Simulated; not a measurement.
# YO6Ba2Nb, a composed functional: a self-consistent calculation at fixed positions

Program: an electronic-structure code (development build), plane waves with its own PAW datasets. The cell is a slab in vacuum. It was generated, and needn't be a real material.

## Input

Lengths are in Å, energies in eV and positions fractional. Keys for the starting density, mixing and convergence are left out.

```yaml
crystal:
  lattice:
    - [5.698732, 0.0, 0.0]
    - [2.924728, 4.983729, 0.0]
    - [0.0, 0.0, 12.158385]
  atoms:
    - { symbol: "Y", position: [0.036847, 0.0355, 0.04864], spin: 0.0 }
    - { symbol: O, position: [0.553268, 0.55005, 0.336952], spin: 0.0 }
    - { symbol: O, position: [0.8721, 0.388367, 0.156792], spin: 0.0 }
    - { symbol: O, position: [0.858425, 0.863184, 0.156258], spin: 0.0 }
    - { symbol: O, position: [0.546086, 0.018151, 0.338949], spin: 0.0 }
    - { symbol: O, position: [0.398714, 0.856876, 0.153538], spin: 0.0 }
    - { symbol: O, position: [0.020227, 0.547677, 0.339653], spin: 0.0 }
    - { symbol: Ba, position: [0.374274, 0.371918, 0.147619], spin: 0.0 }
    - { symbol: Ba, position: [0.044087, 0.034718, 0.344804], spin: 0.0 }
    - { symbol: Nb, position: [0.695802, 0.708875, 0.2479], spin: 1.0 }
kpoints:
  mp_grid: { grid: [4, 4, 1], shift: [0.0, 0.5, 0.0] }
magnetization:
  spin_polarized: true
scf:
  occupations: { method: fermi_dirac }
hamiltonian:
  pseudopotentials: { kind: paw }
  xc: { exchange: r2scan, correlation: pbesol }
basis:
  ecutwfc: 500
```

## Result

- Free energy: -23815.1365 eV per cell, -2381.5137 eV per atom (its zero depends on the PAW datasets)
- Energy extrapolated to zero smearing: -23815.0903 eV per cell
- Valence electrons: 80
- k-points at the start of the run: 8
- Spin: collinear
- Total spin moment of the cell: about 0.0 μB

Electrons near each atom are the smooth valence density's integral over a sphere (radii in Å: Y 1.40, O 0.95, Ba 1.40, Nb 1.40). The spheres may overlap, only waves up to 11 Å⁻¹ are summed, and the values aren't ionic charges. The spin moments are the program's own, from other spheres that don't overlap.

| Atom | Electrons | Spin moment, μB |
|---|---|---|
| Y 1 | 9.00 | -0.02 |
| O 2 | 5.74 | 0.07 |
| O 3 | 5.80 | 0.01 |
| O 4 | 5.81 | 0.00 |
| O 5 | 5.69 | 0.15 |
| O 6 | 5.85 | 0.01 |
| O 7 | 5.64 | 0.30 |
| Ba 8 | 7.37 | -0.01 |
| Ba 9 | 7.34 | 0.00 |
| Nb 10 | 12.87 | -0.02 |

Long-wave Fourier components of the smooth valence density, as the integral over the cell of the density times exp(-iG·r), in electrons:

| h k l | d, Å | Re | Im |
|---|---|---|---|
| 0 0 1 | 12.158 | 10.6 | -60.6 |
| 0 0 2 | 6.079 | -22.6 | -5.99 |
| 0 1 0 | 4.984 | 4.53 | 9.44 |
| 1 1 0 | 4.979 | -2.99 | -10.0 |
| 1 0 0 | 4.915 | 3.60 | 8.92 |
| 0 1 1 | 4.611 | 15.8 | -1.28 |
| 0 1 -1 | 4.611 | -4.74 | -2.45 |
| 1 1 1 | 4.608 | -1.95 | 5.43 |
| 1 1 -1 | 4.608 | 13.0 | -9.29 |
| 1 0 1 | 4.557 | 15.3 | -0.38 |
| 1 0 -1 | 4.557 | -4.49 | -3.08 |
| 0 0 3 | 4.053 | 4.23 | -5.24 |
| 0 1 2 | 3.854 | 6.70 | -13.2 |
| 0 1 -2 | 3.854 | 8.61 | -7.77 |

This state isn't known to be the ground state.
